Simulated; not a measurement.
# P2Sb2Sr2, PBE with spin-orbit coupling: a self-consistent calculation at fixed positions

Program: an electronic-structure code (development build), plane waves with its own PAW datasets. The cell is a known structure type with other elements put in, at an estimated volume, with no exact symmetry. It was generated, and needn't be a real material.

## Input

Lengths are in Å, energies in eV and positions fractional. Keys for the starting density, mixing and convergence are left out.

```yaml
crystal:
  lattice:
    - [2.38735535, 4.11870072, 0.07696907]
    - [-2.36118127, 4.10358925, -0.04864702]
    - [0.22506507, 0.0292974, 8.42827043]
  atoms:
    - { symbol: P, position: [0.984493, 0.023621, 0.022132] }
    - { symbol: P, position: [0.010435, 0.988834, 0.499348] }
    - { symbol: Sb, position: [0.330268, 0.340317, 0.755772] }
    - { symbol: Sb, position: [0.677083, 0.69177, 0.252699] }
    - { symbol: Sr, position: [0.316109, 0.332554, 0.239122] }
    - { symbol: Sr, position: [0.664814, 0.680554, 0.752482] }
kpoints:
  mp_grid: { grid: [5, 5, 2], shift: [0.0, 0.0, 0.0] }
magnetization:
  noncollinear: true
  spin_orbit: true
scf:
  occupations: { method: cold, width: 0.2562 }
hamiltonian:
  pseudopotentials: { kind: paw_fr }
  xc: pbe
basis:
  ecutwfc: 420
```

## Result

- Free energy: -21571.6100 eV per cell, -3595.2683 eV per atom (its zero depends on the PAW datasets)
- Energy extrapolated to zero smearing: -21571.6068 eV per cell
- Valence electrons: 60
- k-points at the start of the run: 26
- Spin: spinor wavefunctions, with every site's spin moment under 0.01 μB

Electrons near each atom are the smooth valence density's integral over a sphere (radii in Å: P 1.39, Sb 1.40, Sr 1.40). The spheres may overlap, only waves up to 11 Å⁻¹ are summed, and the values aren't ionic charges.

| Atom | Electrons |
|---|---|
| P 1 | 4.04 |
| P 2 | 4.00 |
| Sb 3 | 13.22 |
| Sb 4 | 13.21 |
| Sr 5 | 8.32 |
| Sr 6 | 8.28 |

Long-wave Fourier components of the smooth valence density, as its integral over the cell times exp(-iG·r), in electrons:

| h k l | d, Å | Re | Im |
|---|---|---|---|
| 0 0 1 | 8.419 | 0.96 | -0.60 |
| 0 0 2 | 4.210 | -29.3 | -0.28 |
| 1 0 0 | 4.120 | -10.0 | -0.05 |
| 1 1 0 | 4.111 | -14.1 | 1.33 |
| 0 1 0 | 4.098 | -9.74 | 0.96 |
| 1 0 1 | 3.775 | 7.89 | -1.80 |
| 0 1 -1 | 3.748 | -8.60 | 0.52 |
| 1 1 1 | 3.704 | -7.75 | 2.48 |
| 1 1 -1 | 3.684 | 7.03 | -1.34 |
| 1 0 -1 | 3.630 | -8.52 | 1.02 |
| 0 1 1 | 3.624 | 7.76 | -3.06 |
| 1 0 2 | 3.020 | 15.5 | -0.63 |
| 0 1 -2 | 3.001 | 16.0 | -0.47 |
| 1 1 2 | 2.951 | 18.9 | -1.83 |

This state isn't known to be the ground state.
